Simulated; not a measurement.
# Ag2Al2S4, r2SCAN: a self-consistent calculation at fixed positions

Program: an electronic-structure code (development build), plane waves with its own PAW datasets. The cell is a known structure type with other elements put in, at an estimated volume, with no exact symmetry. It was generated, and needn't be a real material.

## Input

Lengths are in Å, energies in eV and positions fractional. Keys for the starting density, mixing and convergence are left out.

```yaml
crystal:
  lattice:
    - [0.0169406, 5.50942414, 6.977e-05]
    - [5.51177631, 0.0169406, 0.07516078]
    - [2.69665436, 2.76312008, -4.86573709]
  atoms:
    - { symbol: Ag, position: [0.99608, 0.018485, 0.992851] }
    - { symbol: Ag, position: [0.743712, 0.263922, 0.50175] }
    - { symbol: Al, position: [0.497496, 0.483805, 0.000844] }
    - { symbol: Al, position: [0.244546, 0.752406, 0.492041] }
    - { symbol: S, position: [0.379548, 0.408082, 0.755897] }
    - { symbol: S, position: [0.558383, 0.12903, 0.259255] }
    - { symbol: S, position: [0.897476, 0.820348, 0.724784] }
    - { symbol: S, position: [0.191917, 0.612756, 0.252768] }
kpoints:
  mp_grid: { grid: [4, 4, 4], shift: [0.5, 0.5, 0.0] }
magnetization:
  spin_polarized: false
scf:
  occupations: { method: fermi_dirac }
  lower_state_search: "off"
hamiltonian:
  pseudopotentials: { kind: paw }
  xc: r2scan
basis:
  ecutwfc: 500
```

## Result

- Free energy: -19917.4026 eV per cell, -2489.6753 eV per atom (its zero depends on the PAW datasets)
- Energy extrapolated to zero smearing: -19917.4026 eV per cell
- Valence electrons: 68
- k-points at the start of the run: 32
- Spin: not polarised

Electrons near each atom are the smooth valence density's integral over a sphere (radii in Å: Ag 1.40, Al 1.40, S 1.32). The spheres may overlap, only waves up to 11 Å⁻¹ are summed, and the values aren't ionic charges.

| Atom | Electrons |
|---|---|
| Ag 1 | 18.11 |
| Ag 2 | 18.20 |
| Al 3 | 3.11 |
| Al 4 | 3.23 |
| S 5 | 5.76 |
| S 6 | 5.73 |
| S 7 | 5.70 |
| S 8 | 5.73 |

Long-wave Fourier components of the smooth valence density, as the integral over the cell of the density times exp(-iG·r), in electrons:

| h k l | d, Å | Re | Im |
|---|---|---|---|
| 0 0 1 | 4.902 | -0.89 | 0.77 |
| 0 1 0 | 4.861 | 10.9 | -15.2 |
| 1 0 1 | 4.803 | 12.1 | -11.1 |
| 1 0 0 | 4.803 | 11.7 | 11.9 |
| 0 1 1 | 4.748 | 13.6 | 11.0 |
| 1 1 1 | 3.908 | -0.05 | -0.17 |
| 1 -1 0 | 3.884 | 0.29 | -0.88 |
| 1 1 0 | 3.085 | 26.8 | 9.08 |
| 1 -1 1 | 3.074 | 27.3 | 14.4 |
| 1 1 2 | 3.027 | 26.6 | -10.9 |
| 1 -1 -1 | 3.016 | 25.1 | -6.58 |
| 0 1 -1 | 2.845 | 13.3 | 10.3 |
| 1 0 2 | 2.811 | 13.4 | 13.8 |
| 1 0 -1 | 2.811 | 13.2 | -13.9 |

This state isn't known to be the ground state.
